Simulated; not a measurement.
# YSb2Rh2, r2SCAN +U: a self-consistent calculation at fixed positions

Program: an electronic-structure code (development build), plane waves with its own PAW datasets. The cell is a known structure type with other elements put in, at an estimated volume. It was generated, and needn't be a real material.

## Input

Lengths are in Å, energies in eV and positions fractional. Keys for the starting density, mixing and convergence are left out.

```yaml
crystal:
  lattice:
    - [0.0, 4.38779018, 0.0]
    - [4.38779018, 0.0, 0.0]
    - [2.19389559, 2.19389559, -5.45773548]
  atoms:
    - { symbol: "Y", position: [0.0, 0.0, 0.0] }
    - { symbol: Sb, position: [0.378, 0.378, 0.244] }
    - { symbol: Sb, position: [0.622, 0.622, 0.756] }
    - { symbol: Rh, position: [0.75, 0.25, 0.5] }
    - { symbol: Rh, position: [0.25, 0.75, 0.5] }
kpoints:
  mp_grid: { grid: [5, 5, 4], shift: [0.0, 0.0, 0.5] }
magnetization:
  spin_polarized: false
scf:
  occupations: { method: fermi_dirac }
  lower_state_search: "off"
hamiltonian:
  pseudopotentials: { kind: paw }
  xc: r2scan
  hubbard:
    projectors: all-electron-ortho-atomic
    sites: [{ species: Rh, l: d, u_eff: 3.81 }]
basis:
  ecutwfc: 500
```

## Result

- Free energy: -29687.5954 eV per cell, -5937.5191 eV per atom (its zero depends on the PAW datasets)
- Energy extrapolated to zero smearing: -29687.5393 eV per cell
- Valence electrons: 75
- k-points at the start of the run: 30
- Spin: not polarised

Electrons near each atom are the smooth valence density's integral over a sphere (radii in Å: Y 1.40, Sb 1.40, Rh 1.40). The spheres may overlap, only waves up to 11 Å⁻¹ are summed, and the values aren't ionic charges.

| Atom | Electrons |
|---|---|
| Y 1 | 8.68 |
| Sb 2 | 13.37 |
| Sb 3 | 13.37 |
| Rh 4 | 16.51 |
| Rh 5 | 16.51 |

Eigenvalues of the Hubbard occupation matrices (for one spin):

- Rh 4 4d: 0.86 0.87 0.87 0.89 0.89
- Rh 5 4d: 0.86 0.87 0.87 0.89 0.89

Long-wave Fourier components of the smooth valence density, as its integral over the cell times exp(-iG·r), in electrons:

| h k l | d, Å | Re | Im |
|---|---|---|---|
| 0 0 1 | 5.458 | -20.3 | 0.00 |
| 0 1 0 | 4.071 | -8.85 | 0.00 |
| 0 1 1 | 4.071 | -8.85 | 0.00 |
| 1 0 0 | 4.071 | -8.85 | 0.00 |
| 1 0 1 | 4.071 | -8.85 | 0.00 |
| 1 1 1 | 3.103 | 1.21 | 0.00 |
| 1 -1 0 | 3.103 | 1.21 | 0.00 |
| 0 1 -1 | 2.801 | 15.8 | 0.00 |
| 1 0 -1 | 2.801 | 15.8 | 0.00 |
| 0 1 2 | 2.801 | 15.8 | 0.00 |
| 1 0 2 | 2.801 | 15.8 | 0.00 |
| 0 0 2 | 2.729 | 8.08 | 0.00 |
| 1 1 0 | 2.697 | 24.8 | 0.00 |
| 1 1 2 | 2.697 | 24.8 | 0.00 |

This state isn't known to be the ground state.
